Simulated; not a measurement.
# Pb4As2O6P4, a composed functional: a self-consistent calculation at fixed positions

Program: an electronic-structure code (development build), plane waves with its own PAW datasets. The cell is a known structure type with other elements put in, then strained and with its atoms displaced. It was generated, and needn't be a real material.

## Input

Lengths are in Å, energies in eV and positions fractional. Keys for the starting density, mixing and convergence are left out.

```yaml
crystal:
  lattice:
    - [6.440853, 0.124783, 0.013915]
    - [0.107555, 5.14752, -0.023374]
    - [-0.092276, -0.04149, 8.619121]
  atoms:
    - { symbol: Pb, position: [0.286528, 0.235506, 0.43391] }
    - { symbol: Pb, position: [0.71613, 0.742711, 0.556357] }
    - { symbol: Pb, position: [0.524101, 0.233233, 0.828025] }
    - { symbol: Pb, position: [0.477226, 0.752622, 0.171769] }
    - { symbol: As, position: [0.753161, 0.239698, 0.336582] }
    - { symbol: As, position: [0.204998, 0.727423, 0.672833] }
    - { symbol: O, position: [0.736478, 0.253501, 0.124969] }
    - { symbol: O, position: [0.261387, 0.745988, 0.869297] }
    - { symbol: O, position: [0.602932, 0.999115, 0.354661] }
    - { symbol: O, position: [0.390576, 0.512699, 0.648151] }
    - { symbol: O, position: [0.415845, 0.007045, 0.653647] }
    - { symbol: O, position: [0.584829, 0.500935, 0.344784] }
    - { symbol: P, position: [0.259438, 0.230671, 0.117755] }
    - { symbol: P, position: [0.745105, 0.753704, 0.910741] }
    - { symbol: P, position: [0.8806, 0.229879, 0.645955] }
    - { symbol: P, position: [0.137161, 0.741442, 0.345425] }
kpoints:
  mp_grid: { grid: [3, 4, 2], shift: [0.0, 0.5, 0.5] }
magnetization:
  spin_polarized: false
scf:
  occupations: { method: fermi_dirac, width: 0.0232 }
  lower_state_search: "off"
hamiltonian:
  pseudopotentials: { kind: paw }
  xc: { exchange: r2scan, correlation: pbesol }
basis:
  ecutwfc: 500
```

## Result

- Free energy: -63933.2923 eV per cell, -3995.8308 eV per atom (its zero depends on the PAW datasets)
- Energy extrapolated to zero smearing: -63933.2850 eV per cell
- Valence electrons: 142
- k-points at the start of the run: 12
- Spin: not polarised

Electrons near each atom are the smooth valence density's integral over a sphere (radii in Å: Pb 1.40, As 1.40, O 0.95, P 1.39). The spheres may overlap, only waves up to 11 Å⁻¹ are summed, and the values aren't ionic charges.

| Atom | Electrons |
|---|---|
| Pb 1 | 11.96 |
| Pb 2 | 11.94 |
| Pb 3 | 12.02 |
| Pb 4 | 12.05 |
| As 5 | 16.08 |
| As 6 | 15.62 |
| O 7 | 5.59 |
| O 8 | 5.68 |
| O 9 | 6.03 |
| O 10 | 5.98 |
| O 11 | 5.78 |
| O 12 | 5.94 |
| P 13 | 4.07 |
| P 14 | 3.97 |
| P 15 | 4.23 |
| P 16 | 4.29 |

Long-wave Fourier components of the smooth valence density, as its integral over the cell times exp(-iG·r), in electrons:

| h k l | d, Å | Re | Im |
|---|---|---|---|
| 0 0 1 | 8.619 | -28.9 | -0.87 |
| 1 0 0 | 6.437 | -38.7 | 0.12 |
| 1 0 -1 | 5.178 | -21.0 | -3.84 |
| 0 1 0 | 5.144 | 1.36 | 0.31 |
| 1 0 1 | 5.137 | 19.5 | 2.92 |
| 0 1 -1 | 4.435 | 17.5 | 1.95 |
| 0 1 1 | 4.399 | -16.6 | -0.77 |
| 0 0 2 | 4.309 | -16.1 | 1.12 |
| 1 1 0 | 4.100 | 14.2 | 5.26 |
| 1 -1 0 | 3.942 | -17.5 | -0.44 |
| 1 1 -1 | 3.720 | 22.6 | -1.42 |
| 1 1 1 | 3.684 | -7.72 | -2.97 |
| 1 0 -2 | 3.595 | 19.5 | 5.86 |
| 1 -1 1 | 3.588 | 3.85 | -2.39 |

This state isn't known to be the ground state.
